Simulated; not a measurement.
# Na2InPb, r2SCAN: a self-consistent calculation at fixed positions

Program: an electronic-structure code (development build), plane waves with its own PAW datasets. The cell is a known structure type with other elements put in, then strained and with its atoms displaced. It was generated, and needn't be a real material.

## Input

Lengths are in Å, energies in eV and positions fractional. Keys for the starting density, mixing and convergence are left out.

```yaml
crystal:
  lattice:
    - [0.016513, 3.688925, 3.648272]
    - [3.713121, -0.019131, 3.683916]
    - [3.69986, 3.711308, -0.00587]
  atoms:
    - { symbol: Na, position: [0.415539, 0.548774, 0.522539] }
    - { symbol: In, position: [0.746978, 0.772415, 0.723441] }
    - { symbol: Pb, position: [0.026404, 0.972021, 0.964719] }
    - { symbol: Na, position: [0.244481, 0.318437, 0.23444] }
kpoints:
  mp_grid: { grid: [4, 4, 4], shift: [0.5, 0.0, 0.0] }
magnetization:
  spin_polarized: false
scf:
  occupations: { method: fermi_dirac }
  lower_state_search: "off"
hamiltonian:
  pseudopotentials: { kind: paw }
  xc: r2scan
basis:
  ecutwfc: 500
```

## Result

- Free energy: -20510.2436 eV per cell, -5127.5609 eV per atom (its zero depends on the PAW datasets)
- Energy extrapolated to zero smearing: -20510.2163 eV per cell
- Valence electrons: 45
- k-points at the start of the run: 32
- Spin: not polarised

Electrons near each atom are the smooth valence density's integral over a sphere (radii in Å: Na 1.40, In 1.40, Pb 1.40). The spheres may overlap, only waves up to 11 Å⁻¹ are summed, and the values aren't ionic charges.

| Atom | Electrons |
|---|---|
| Na 1 | 8.33 |
| In 2 | 11.44 |
| Pb 3 | 12.12 |
| Na 4 | 8.33 |

Long-wave Fourier components of the smooth valence density, as its integral over the cell times exp(-iG·r), in electrons:

| h k l | d, Å | Re | Im |
|---|---|---|---|
| 0 1 0 | 4.290 | 1.01 | 6.86 |
| 0 0 1 | 4.269 | 1.52 | 5.41 |
| 1 1 1 | 4.260 | 4.97 | -0.86 |
| 1 0 0 | 4.235 | 3.64 | -3.19 |
| 1 0 1 | 3.709 | -0.12 | 0.64 |
| 0 1 1 | 3.698 | -0.82 | 2.50 |
| 1 1 0 | 3.669 | 0.64 | 5.51 |
| 0 1 -1 | 2.623 | 24.2 | -6.46 |
| 1 1 2 | 2.620 | 24.6 | 2.58 |
| 1 -1 0 | 2.618 | 22.2 | 6.36 |
| 1 2 1 | 2.615 | 23.1 | -3.66 |
| 1 0 -1 | 2.594 | 23.3 | 0.15 |
| 2 1 1 | 2.594 | 23.8 | 2.77 |
| 1 -1 1 | 2.242 | 1.91 | -3.98 |

This state isn't known to be the ground state.
